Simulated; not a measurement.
# Sb2RuSc6, a composed functional: a self-consistent calculation at fixed positions

Program: an electronic-structure code (development build), plane waves with its own PAW datasets. The cell is a known structure type with other elements put in, then strained and with its atoms displaced. It was generated, and needn't be a real material.

## Input

Lengths are in Å, energies in eV and positions fractional. Keys for the starting density, mixing and convergence are left out.

```yaml
crystal:
  lattice:
    - [7.494298, -0.001575, 0.016597]
    - [-3.748513, 6.33754, 0.14835]
    - [0.008409, 0.091639, 3.677415]
  atoms:
    - { symbol: Sb, position: [0.342444, 0.685592, 0.018705] }
    - { symbol: Sb, position: [0.645401, 0.34966, 0.008829] }
    - { symbol: Ru, position: [0.004288, 0.999547, 0.513281] }
    - { symbol: Sc, position: [0.605504, 0.980575, 0.518763] }
    - { symbol: Sc, position: [0.376331, 0.386244, 0.522745] }
    - { symbol: Sc, position: [0.990769, 0.596296, 0.47088] }
    - { symbol: Sc, position: [0.266942, 0.029958, 0.003332] }
    - { symbol: Sc, position: [0.746229, 0.755067, 0.98842] }
    - { symbol: Sc, position: [0.988246, 0.232068, 0.994867] }
kpoints:
  mp_grid: { grid: [2, 2, 3], shift: [0, 0, 0] }
magnetization:
  spin_polarized: false
scf:
  occupations: { method: methfessel_paxton, width: 0.0207 }
hamiltonian:
  pseudopotentials: { kind: paw }
  xc:
    exchange: hjs_pbesol
    correlation: pbesol
    exx: { coeff: 0.305, omega: 0.175 }
basis:
  ecutwfc: 420
```

## Result

The hybrid ran on the mesh above. Its free energy and density were then corrected to a 3×3×5 mesh, by adding the change that a PBEsol run showed between the two meshes.

- Free energy: -31443.6090 eV per cell, -3493.7343 eV per atom (its zero depends on the PAW datasets)
- Valence electrons: 112
- k-points at the start of the run: 8
- Spin: not polarised

Electrons near each atom are the smooth valence density's integral over a sphere (radii in Å: Sb 1.40, Ru 1.40, Sc 1.40). The spheres may overlap, only waves up to 11 Å⁻¹ are summed, and the values aren't ionic charges.

| Atom | Electrons |
|---|---|
| Sb 1 | 13.53 |
| Sb 2 | 13.55 |
| Ru 3 | 15.53 |
| Sc 4 | 9.64 |
| Sc 5 | 9.68 |
| Sc 6 | 9.49 |
| Sc 7 | 9.82 |
| Sc 8 | 9.85 |
| Sc 9 | 9.75 |

Long-wave Fourier components of the smooth valence density, as its integral over the cell times exp(-iG·r), in electrons:

| h k l | d, Å | Re | Im |
|---|---|---|---|
| 1 -1 0 | 6.451 | 9.34 | -0.03 |
| 1 0 0 | 6.448 | 2.53 | -0.47 |
| 0 1 0 | 6.331 | 6.65 | 0.08 |
| 2 -1 0 | 3.747 | 13.9 | 0.51 |
| 1 -2 0 | 3.678 | 18.6 | 8.90 |
| 1 1 0 | 3.677 | 11.9 | -1.16 |
| 0 0 1 | 3.674 | 9.37 | 0.37 |
| 0 1 1 | 3.248 | -6.77 | 2.13 |
| 1 0 1 | 3.233 | -13.0 | 0.13 |
| 2 -2 0 | 3.225 | 0.19 | -3.45 |
| 2 0 0 | 3.224 | 5.78 | 2.00 |
| 1 -1 -1 | 3.222 | -6.23 | -5.08 |
| 0 2 0 | 3.165 | 3.50 | 0.68 |
| 1 -1 1 | 3.164 | -8.65 | 1.86 |

This state isn't known to be the ground state.
